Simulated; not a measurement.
# ZrTe4Co2Cs2, a composed functional: a self-consistent calculation at fixed positions

Program: an electronic-structure code (development build), plane waves with its own PAW datasets. The cell is a known structure type with other elements put in, at an estimated volume. It was generated, and needn't be a real material.

## Input

Lengths are in Å, energies in eV and positions fractional. Keys for the starting density, mixing and convergence are left out.

```yaml
crystal:
  lattice:
    - [6.333143, 0.0, 0.0]
    - [3.166571, -7.378286, 0.0]
    - [0.0, 0.0, -6.342874]
  atoms:
    - { symbol: Zr, position: [0.0, 0.0, 0.0] }
    - { symbol: Te, position: [0.13618, 0.21242, 0.24098] }
    - { symbol: Te, position: [0.86382, 0.78758, 0.24098] }
    - { symbol: Te, position: [0.3486, 0.78758, 0.75902] }
    - { symbol: Te, position: [0.6514, 0.21242, 0.75902] }
    - { symbol: Co, position: [0.0, 0.0, 0.5] }
    - { symbol: Co, position: [0.5, 0.0, 0.0] }
    - { symbol: Cs, position: [0.5, 0.5, 0.2603] }
    - { symbol: Cs, position: [0.0, 0.5, 0.7397] }
kpoints:
  mp_grid: { grid: [2, 2, 2], shift: [0, 0, 0] }
magnetization:
  spin_polarized: false
scf:
  occupations: { method: methfessel_paxton, width: 0.1281 }
hamiltonian:
  pseudopotentials: { kind: paw }
  xc:
    exchange: pbe
    correlation: pbe
    exx: { coeff: 0.27, omega: 0.121 }
basis:
  ecutwfc: 420
```

## Result

The hybrid ran on the mesh above. Its free energy and density were then corrected to a 3×3×3 mesh, by adding the change that a PBE run showed between the two meshes.

- Free energy: -53729.0914 eV per cell, -5969.8990 eV per atom (its zero depends on the PAW datasets)
- Valence electrons: 128
- k-points at the start of the run: 6
- Spin: not polarised

Electrons near each atom are the smooth valence density's integral over a sphere (radii in Å: Zr 1.40, Te 1.40, Co 1.39, Cs 1.40). The spheres may overlap, only waves up to 11 Å⁻¹ are summed, and the values aren't ionic charges.

| Atom | Electrons |
|---|---|
| Zr 1 | 10.15 |
| Te 2 | 14.25 |
| Te 3 | 14.25 |
| Te 4 | 14.25 |
| Te 5 | 14.25 |
| Co 6 | 16.23 |
| Co 7 | 16.24 |
| Cs 8 | 6.72 |
| Cs 9 | 6.72 |

Long-wave Fourier components of the smooth valence density, as its integral over the cell times exp(-iG·r), in electrons:

| h k l | d, Å | Re | Im |
|---|---|---|---|
| 0 1 0 | 7.378 | 41.7 | 0.00 |
| 0 0 1 | 6.343 | 12.2 | 0.00 |
| 1 0 0 | 5.820 | 11.6 | 0.00 |
| 1 1 0 | 5.820 | 11.6 | 0.00 |
| 0 1 1 | 4.810 | 10.0 | 0.00 |
| 0 1 -1 | 4.810 | 10.0 | 0.00 |
| 1 0 1 | 4.288 | -20.7 | -19.8 |
| 1 0 -1 | 4.288 | -20.7 | 19.8 |
| 1 1 1 | 4.288 | -20.7 | 19.8 |
| 1 1 -1 | 4.288 | -20.7 | -19.8 |
| 1 2 0 | 3.885 | 6.52 | 0.00 |
| 1 -1 0 | 3.885 | 6.52 | 0.00 |
| 0 2 0 | 3.689 | 3.70 | 0.00 |
| 1 2 1 | 3.313 | -20.0 | 44.2 |

This state isn't known to be the ground state.
